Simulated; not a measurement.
# BaSnP2O8, PBE: a self-consistent calculation at fixed positions

Program: an electronic-structure code (development build), plane waves with its own PAW datasets. The cell is a slab in vacuum. It was generated, and needn't be a real material.

## Input

Lengths are in Å, energies in eV and positions fractional. Keys for the starting density, mixing and convergence are left out.

```yaml
crystal:
  lattice:
    - [4.841838, 0.0, 0.0]
    - [-2.273133, 9.161009, 0.0]
    - [0.0, 0.0, 12.730994]
  atoms:
    - { symbol: Ba, position: [0.387237, 0.783976, 0.250781] }
    - { symbol: Sn, position: [0.184255, 0.427039, 0.12723] }
    - { symbol: P, position: [0.693079, 0.480934, 0.276561] }
    - { symbol: P, position: [0.032535, 0.104099, 0.217997] }
    - { symbol: O, position: [0.136213, 0.651237, 0.088575] }
    - { symbol: O, position: [0.364775, 0.071901, 0.269285] }
    - { symbol: O, position: [0.17501, 0.213147, 0.145288] }
    - { symbol: O, position: [0.407732, 0.480408, 0.225403] }
    - { symbol: O, position: [0.781262, 0.395099, 0.185916] }
    - { symbol: O, position: [0.494055, 0.406546, 0.02201] }
    - { symbol: O, position: [0.417267, 0.867248, 0.015785] }
    - { symbol: O, position: [0.898125, 0.969569, 0.194772] }
kpoints:
  mp_grid: { grid: [4, 2, 1], shift: [0.5, 0.0, 0.0] }
magnetization:
  spin_polarized: false
scf:
  occupations: { method: fermi_dirac }
  lower_state_search: "off"
hamiltonian:
  pseudopotentials: { kind: paw }
  xc: pbe
basis:
  ecutwfc: 420
```

## Result

- Free energy: -18008.3743 eV per cell, -1500.6979 eV per atom (its zero depends on the PAW datasets)
- Energy extrapolated to zero smearing: -18008.1369 eV per cell
- Valence electrons: 82
- k-points at the start of the run: 4
- Spin: not polarised

Electrons near each atom are the smooth valence density's integral over a sphere (radii in Å: Ba 1.40, Sn 1.40, P 1.39, O 0.95). The spheres may overlap, only waves up to 11 Å⁻¹ are summed, and the values aren't ionic charges.

| Atom | Electrons |
|---|---|
| Ba 1 | 7.34 |
| Sn 2 | 13.41 |
| P 3 | 6.93 |
| P 4 | 9.12 |
| O 5 | 5.38 |
| O 6 | 5.53 |
| O 7 | 6.00 |
| O 8 | 6.21 |
| O 9 | 5.87 |
| O 10 | 5.38 |
| O 11 | 5.12 |
| O 12 | 6.09 |

Long-wave Fourier components of the smooth valence density, as the integral over the cell of the density times exp(-iG·r), in electrons:

| h k l | d, Å | Re | Im |
|---|---|---|---|
| 0 0 1 | 12.731 | 34.8 | -59.6 |
| 0 1 0 | 9.161 | -12.8 | -6.14 |
| 0 1 1 | 7.436 | -17.3 | 4.09 |
| 0 1 -1 | 7.436 | -4.33 | -10.4 |
| 0 0 2 | 6.365 | -21.8 | -33.2 |
| 0 1 2 | 5.227 | -11.8 | 17.4 |
| 0 1 -2 | 5.227 | 4.13 | -7.77 |
| 1 0 0 | 4.699 | -5.36 | -21.7 |
| 1 -1 0 | 4.662 | 2.67 | 7.72 |
| 0 2 0 | 4.580 | 14.6 | 15.3 |
| 1 0 1 | 4.409 | -13.8 | -12.9 |
| 1 0 -1 | 4.409 | 13.5 | -13.1 |
| 1 -1 1 | 4.378 | 5.78 | 3.09 |
| 1 -1 -1 | 4.378 | -5.75 | 11.7 |

This state isn't known to be the ground state.
